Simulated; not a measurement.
# Sc3OsP4, PBE: a self-consistent calculation at fixed positions

Program: an electronic-structure code (development build), plane waves with its own PAW datasets. The cell is a known structure type with other elements put in, at an estimated volume. It was generated, and needn't be a real material.

## Input

Lengths are in Å, energies in eV and positions fractional. Keys for the starting density, mixing and convergence are left out.

```yaml
crystal:
  lattice:
    - [0.0, 4.982363, 0.0]
    - [3.700679, 0.0, 0.0]
    - [1.850339, 2.491182, -6.872244]
  atoms:
    - { symbol: Sc, position: [0.5, 0.0, 0.0] }
    - { symbol: Sc, position: [0.19096, 0.19096, 0.61808] }
    - { symbol: Sc, position: [0.80904, 0.80904, 0.38192] }
    - { symbol: Os, position: [0.0, 0.5, 0.0] }
    - { symbol: P, position: [0.53279, 0.37139, 0.25722] }
    - { symbol: P, position: [0.20999, 0.37139, 0.25722] }
    - { symbol: P, position: [0.46721, 0.62861, 0.74278] }
    - { symbol: P, position: [0.79001, 0.62861, 0.74278] }
kpoints:
  mp_grid: { grid: [4, 5, 3], shift: [0.0, 0.5, 0.5] }
magnetization:
  spin_polarized: false
scf:
  occupations: { method: fermi_dirac, width: 0.0184 }
  lower_state_search: "off"
hamiltonian:
  pseudopotentials: { kind: paw }
  xc: pbe
basis:
  ecutwfc: 420
```

## Result

- Free energy: -20811.8842 eV per cell, -2601.4855 eV per atom (its zero depends on the PAW datasets)
- Energy extrapolated to zero smearing: -20811.8801 eV per cell
- Valence electrons: 69
- k-points at the start of the run: 31
- Spin: not polarised

Electrons near each atom are the smooth valence density's integral over a sphere (radii in Å: Sc 1.40, Os 1.40, P 1.39). The spheres may overlap, only waves up to 11 Å⁻¹ are summed, and the values aren't ionic charges.

| Atom | Electrons |
|---|---|
| Sc 1 | 9.81 |
| Sc 2 | 9.78 |
| Sc 3 | 9.78 |
| Os 4 | 14.93 |
| P 5 | 5.90 |
| P 6 | 5.90 |
| P 7 | 5.90 |
| P 8 | 5.90 |

Long-wave Fourier components of the smooth valence density, as its integral over the cell times exp(-iG·r), in electrons:

| h k l | d, Å | Re | Im |
|---|---|---|---|
| 0 0 1 | 6.872 | 8.93 | 0.00 |
| 1 0 0 | 4.684 | 5.41 | 0.00 |
| 1 0 1 | 4.684 | 5.41 | 0.00 |
| 0 1 0 | 3.573 | -4.83 | 0.00 |
| 0 1 1 | 3.573 | -4.83 | 0.00 |
| 0 0 2 | 3.436 | 9.31 | 0.00 |
| 1 0 -1 | 3.372 | -5.52 | 0.00 |
| 1 0 2 | 3.372 | -5.51 | 0.00 |
| 1 1 1 | 2.971 | 1.31 | 0.00 |
| 1 -1 0 | 2.971 | 1.32 | 0.00 |
| 0 1 2 | 2.879 | -8.43 | 0.00 |
| 0 1 -1 | 2.879 | -8.42 | 0.00 |
| 1 1 0 | 2.727 | -22.7 | 0.00 |
| 1 1 2 | 2.727 | -22.7 | 0.00 |

This state isn't known to be the ground state.
